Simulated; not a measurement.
# SnInLi2Se4, PBE: a self-consistent calculation at fixed positions

Program: an electronic-structure code (development build), plane waves with its own PAW datasets. The cell is a known structure type with other elements put in, then strained and with its atoms displaced. It was generated, and needn't be a real material.

## Input

Lengths are in Å, energies in eV and positions fractional. Keys for the starting density, mixing and convergence are left out.

```yaml
crystal:
  lattice:
    - [-3.48671, 3.217763, 4.004698]
    - [3.231621, -3.386875, 3.932391]
    - [3.549098, 3.449263, -4.14692]
  atoms:
    - { symbol: Sn, position: [0.998701, 0.012396, 0.001837] }
    - { symbol: In, position: [0.489764, 0.497641, 0.99139] }
    - { symbol: Li, position: [0.25038, 0.749715, 0.518949] }
    - { symbol: Li, position: [0.747571, 0.263309, 0.504074] }
    - { symbol: Se, position: [0.031851, 0.038095, 0.417637] }
    - { symbol: Se, position: [0.974675, 0.373189, 0.004727] }
    - { symbol: Se, position: [0.617242, 0.619603, 0.579407] }
    - { symbol: Se, position: [0.372096, 0.967657, 0.003016] }
kpoints:
  mp_grid: { grid: [4, 4, 4], shift: [0.5, 0.0, 0.0] }
magnetization:
  spin_polarized: false
scf:
  occupations: { method: fermi_dirac }
  lower_state_search: "off"
hamiltonian:
  pseudopotentials: { kind: paw }
  xc: pbe
basis:
  ecutwfc: 420
```

## Result

- Free energy: -33911.5867 eV per cell, -4238.9483 eV per atom (its zero depends on the PAW datasets)
- Energy extrapolated to zero smearing: -33911.5545 eV per cell
- Valence electrons: 97
- k-points at the start of the run: 32
- Spin: not polarised

Electrons near each atom are the smooth valence density's integral over a sphere (radii in Å: Sn 1.40, In 1.40, Li 1.40, Se 1.40). The spheres may overlap, only waves up to 11 Å⁻¹ are summed, and the values aren't ionic charges.

| Atom | Electrons |
|---|---|
| Sn 1 | 12.74 |
| In 2 | 11.21 |
| Li 3 | 2.89 |
| Li 4 | 2.92 |
| Se 5 | 15.06 |
| Se 6 | 15.29 |
| Se 7 | 15.19 |
| Se 8 | 15.18 |

Long-wave Fourier components of the smooth valence density, as its integral over the cell times exp(-iG·r), in electrons:

| h k l | d, Å | Re | Im |
|---|---|---|---|
| 1 0 -1 | 5.314 | 7.91 | -1.64 |
| 0 1 -1 | 5.206 | 8.70 | -1.43 |
| 1 0 0 | 4.996 | 8.04 | -1.76 |
| 0 1 0 | 4.993 | 7.69 | -1.92 |
| 0 0 1 | 4.788 | 19.7 | -0.11 |
| 1 -1 0 | 4.710 | 21.1 | 2.34 |
| 1 1 -1 | 3.960 | -13.1 | -0.96 |
| 1 -1 -1 | 3.385 | -18.9 | 0.78 |
| 1 -1 1 | 3.331 | -18.3 | 1.53 |
| 1 1 -2 | 3.170 | 19.6 | -36.2 |
| 2 0 -1 | 3.053 | 16.5 | 33.9 |
| 0 2 -1 | 3.010 | 16.9 | 32.5 |
| 1 1 0 | 2.945 | 17.7 | -33.4 |
| 1 0 -2 | 2.911 | -2.61 | -18.0 |

This state isn't known to be the ground state.
